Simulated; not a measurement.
# Cr2Se2, LDA +U: a self-consistent calculation at fixed positions

Program: an electronic-structure code (development build), plane waves with its own PAW datasets. The cell is a known structure type with other elements put in, at an estimated volume. It was generated, and needn't be a real material.

## Input

Lengths are in Å, energies in eV and positions fractional. Keys for the starting density, mixing and convergence are left out.

```yaml
crystal:
  lattice:
    - [5.43612931, 2.71806466, 2.71806466]
    - [2.71806466, 5.43612931, 2.71806466]
    - [2.71806466, 2.71806466, 5.43612931]
  atoms:
    - { symbol: Cr, position: [0.0, 0.0, 0.0], spin: 4.0 }
    - { symbol: Cr, position: [0.5, 0.5, 0.5], spin: -4.0 }
    - { symbol: Se, position: [0.25, 0.25, 0.25] }
    - { symbol: Se, position: [0.75, 0.75, 0.75] }
kpoints:
  mp_grid: { grid: [6, 6, 6], shift: [0.0, 0.0, 0.0] }
magnetization:
  spin_polarized: true
scf:
  occupations: { method: gaussian, width: 0.0244 }
hamiltonian:
  pseudopotentials: { kind: paw }
  xc: lda
  hubbard:
    projectors: all-electron-ortho-atomic
    sites: [{ species: Cr, l: d, u_eff: 6.63 }]
basis:
  ecutwfc: 420
```

## Result

- Free energy: -17407.8565 eV per cell, -4351.9641 eV per atom (its zero depends on the PAW datasets)
- Energy extrapolated to zero smearing: -17407.8558 eV per cell
- Valence electrons: 60
- k-points at the start of the run: 112 (the crystal's symmetry wasn't imposed)
- Spin: collinear
- Total spin moment of the cell: about -8.0 μB

Electrons near each atom are the smooth valence density's integral over a sphere (radii in Å: Cr 1.40, Se 1.40). The spheres may overlap, only waves up to 11 Å⁻¹ are summed, and the values aren't ionic charges. The spin moments are the program's own, from other spheres that don't overlap.

| Atom | Electrons | Spin moment, μB |
|---|---|---|
| Cr 1 | 13.04 | -3.97 |
| Cr 2 | 13.04 | -3.97 |
| Se 3 | 15.07 | 0.36 |
| Se 4 | 15.07 | 0.36 |

Long-wave Fourier components of the smooth valence density, as the integral over the cell of the density times exp(-iG·r), in electrons:

| h k l | d, Å | Re | Im |
|---|---|---|---|
| 2 2 2 | 3.139 | -3.07 | 0.00 |
| 0 1 1 | 3.139 | -3.07 | 0.00 |
| 1 0 1 | 3.139 | -3.07 | 0.00 |
| 1 1 0 | 3.139 | -3.07 | 0.00 |
| 2 1 1 | 2.718 | 38.0 | 0.00 |
| 1 1 2 | 2.718 | 38.0 | 0.00 |
| 1 2 1 | 2.718 | 38.0 | 0.00 |
| 3 3 2 | 1.922 | 27.8 | 0.00 |
| 2 3 3 | 1.922 | 27.8 | 0.00 |
| 3 2 3 | 1.922 | 27.8 | 0.00 |
| 1 0 -1 | 1.922 | 27.8 | 0.00 |
| 1 -1 0 | 1.922 | 27.8 | 0.00 |
| 0 1 -1 | 1.922 | 27.8 | 0.00 |
| 4 3 3 | 1.639 | -1.98 | 0.00 |

This state isn't known to be the ground state.
